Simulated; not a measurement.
# CsAs2O6, PBE: a self-consistent calculation at fixed positions

Program: an electronic-structure code (development build), plane waves with its own PAW datasets. The cell is a known structure type with other elements put in, at an estimated volume. It was generated, and needn't be a real material.

## Input

Lengths are in Å, energies in eV and positions fractional. Keys for the starting density, mixing and convergence are left out.

```yaml
crystal:
  lattice:
    - [5.117783, 0.0, 0.0]
    - [-2.558892, 4.432132, 0.0]
    - [0.0, 0.0, 5.159239]
  atoms:
    - { symbol: Cs, position: [0.0, 0.0, 0.0] }
    - { symbol: As, position: [0.33333, 0.66667, 0.5] }
    - { symbol: As, position: [0.66667, 0.33333, 0.5] }
    - { symbol: O, position: [0.6243, 0.0, 0.2913] }
    - { symbol: O, position: [0.0, 0.6243, 0.2913] }
    - { symbol: O, position: [0.3757, 0.3757, 0.2913] }
    - { symbol: O, position: [0.0, 0.3757, 0.7087] }
    - { symbol: O, position: [0.3757, 0.0, 0.7087] }
    - { symbol: O, position: [0.6243, 0.6243, 0.7087] }
kpoints:
  mp_grid: { grid: [4, 4, 4], shift: [0.0, 0.0, 0.0] }
magnetization:
  spin_polarized: false
scf:
  occupations: { method: tetrahedron }
  lower_state_search: "off"
hamiltonian:
  pseudopotentials: { kind: paw }
  xc: pbe
basis:
  ecutwfc: 420
```

## Result

- Free energy: -18780.0792 eV per cell, -2086.6755 eV per atom (its zero depends on the PAW datasets)
- Valence electrons: 75
- k-points at the start of the run: 13
- Spin: not polarised

Electrons near each atom are the smooth valence density's integral over a sphere (radii in Å: Cs 1.40, As 1.40, O 0.95). The spheres may overlap, only waves up to 11 Å⁻¹ are summed, and the values aren't ionic charges.

| Atom | Electrons |
|---|---|
| Cs 1 | 6.84 |
| As 2 | 15.10 |
| As 3 | 15.10 |
| O 4 | 5.65 |
| O 5 | 5.65 |
| O 6 | 5.65 |
| O 7 | 5.65 |
| O 8 | 5.65 |
| O 9 | 5.65 |

Long-wave Fourier components of the smooth valence density, as its integral over the cell times exp(-iG·r), in electrons:

| h k l | d, Å | Re | Im |
|---|---|---|---|
| 0 0 1 | 5.159 | -27.4 | 0.00 |
| 0 1 0 | 4.432 | -11.0 | 0.00 |
| 1 0 0 | 4.432 | -11.0 | 0.00 |
| 1 -1 0 | 4.432 | -11.0 | 0.00 |
| 0 1 1 | 3.362 | 15.1 | 0.00 |
| 0 1 -1 | 3.362 | 15.1 | 0.00 |
| 1 0 1 | 3.362 | 15.1 | 0.00 |
| 1 0 -1 | 3.362 | 15.1 | 0.00 |
| 1 -1 1 | 3.362 | 15.1 | 0.00 |
| 1 -1 -1 | 3.362 | 15.1 | 0.00 |
| 0 0 2 | 2.580 | -0.65 | 0.00 |
| 1 1 0 | 2.559 | 8.38 | 0.00 |
| 1 -2 0 | 2.559 | 8.38 | 0.00 |
| 2 -1 0 | 2.559 | 8.38 | 0.00 |

This state isn't known to be the ground state.
